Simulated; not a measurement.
# As3Ca, a composed functional: a self-consistent calculation at fixed positions

Program: an electronic-structure code (development build), plane waves with its own PAW datasets. The cell is a known structure type with other elements put in, then strained and with its atoms displaced. It was generated, and needn't be a real material.

## Input

Lengths are in Å, energies in eV and positions fractional. Keys for the starting density, mixing and convergence are left out.

```yaml
crystal:
  lattice:
    - [4.346845, 0.005769, -0.00604]
    - [0.005769, 4.337477, -0.002298]
    - [-0.00604, -0.002298, 4.364495]
  atoms:
    - { symbol: As, position: [0.007423, 0.49029, 0.495336] }
    - { symbol: As, position: [0.500204, 0.990205, 0.459146] }
    - { symbol: As, position: [0.489514, 0.485966, 0.992624] }
    - { symbol: Ca, position: [0.997806, 0.008281, 0.997641] }
kpoints:
  mp_grid: { grid: [4, 4, 4], shift: [0.0, 0.5, 0.5] }
magnetization:
  spin_polarized: false
scf:
  occupations: { method: fermi_dirac }
  lower_state_search: "off"
hamiltonian:
  pseudopotentials: { kind: paw }
  xc: { exchange: { b88: 0.6, slater: 0.4 }, correlation: pbe }
basis:
  ecutwfc: 420
```

## Result

- Free energy: -16239.5191 eV per cell, -4059.8798 eV per atom (its zero depends on the PAW datasets)
- Energy extrapolated to zero smearing: -16239.4865 eV per cell
- Valence electrons: 55
- k-points at the start of the run: 32
- Spin: not polarised

Electrons near each atom are the smooth valence density's integral over a sphere (radii in Å: As 1.40, Ca 1.40). The spheres may overlap, only waves up to 11 Å⁻¹ are summed, and the values aren't ionic charges.

| Atom | Electrons |
|---|---|
| As 1 | 13.82 |
| As 2 | 13.83 |
| As 3 | 13.83 |
| Ca 4 | 8.57 |

Long-wave Fourier components of the smooth valence density, as its integral over the cell times exp(-iG·r), in electrons:

| h k l | d, Å | Re | Im |
|---|---|---|---|
| 0 0 1 | 4.364 | -4.47 | -2.77 |
| 1 0 0 | 4.347 | -4.84 | -1.24 |
| 0 1 0 | 4.338 | -4.82 | -1.45 |
| 1 0 -1 | 3.084 | -4.81 | -2.02 |
| 0 1 -1 | 3.078 | -4.33 | 1.49 |
| 1 0 1 | 3.076 | -4.76 | 1.75 |
| 0 1 1 | 3.075 | -3.95 | -3.87 |
| 1 1 0 | 3.074 | -4.60 | 0.57 |
| 1 -1 0 | 3.066 | -4.43 | 1.88 |
| 1 1 -1 | 2.517 | 30.9 | -1.15 |
| 1 -1 -1 | 2.510 | 30.5 | -4.30 |
| 1 1 1 | 2.510 | 30.4 | 4.75 |
| 1 -1 1 | 2.508 | 30.8 | 1.60 |
| 0 0 2 | 2.182 | 26.2 | 5.09 |

This state isn't known to be the ground state.
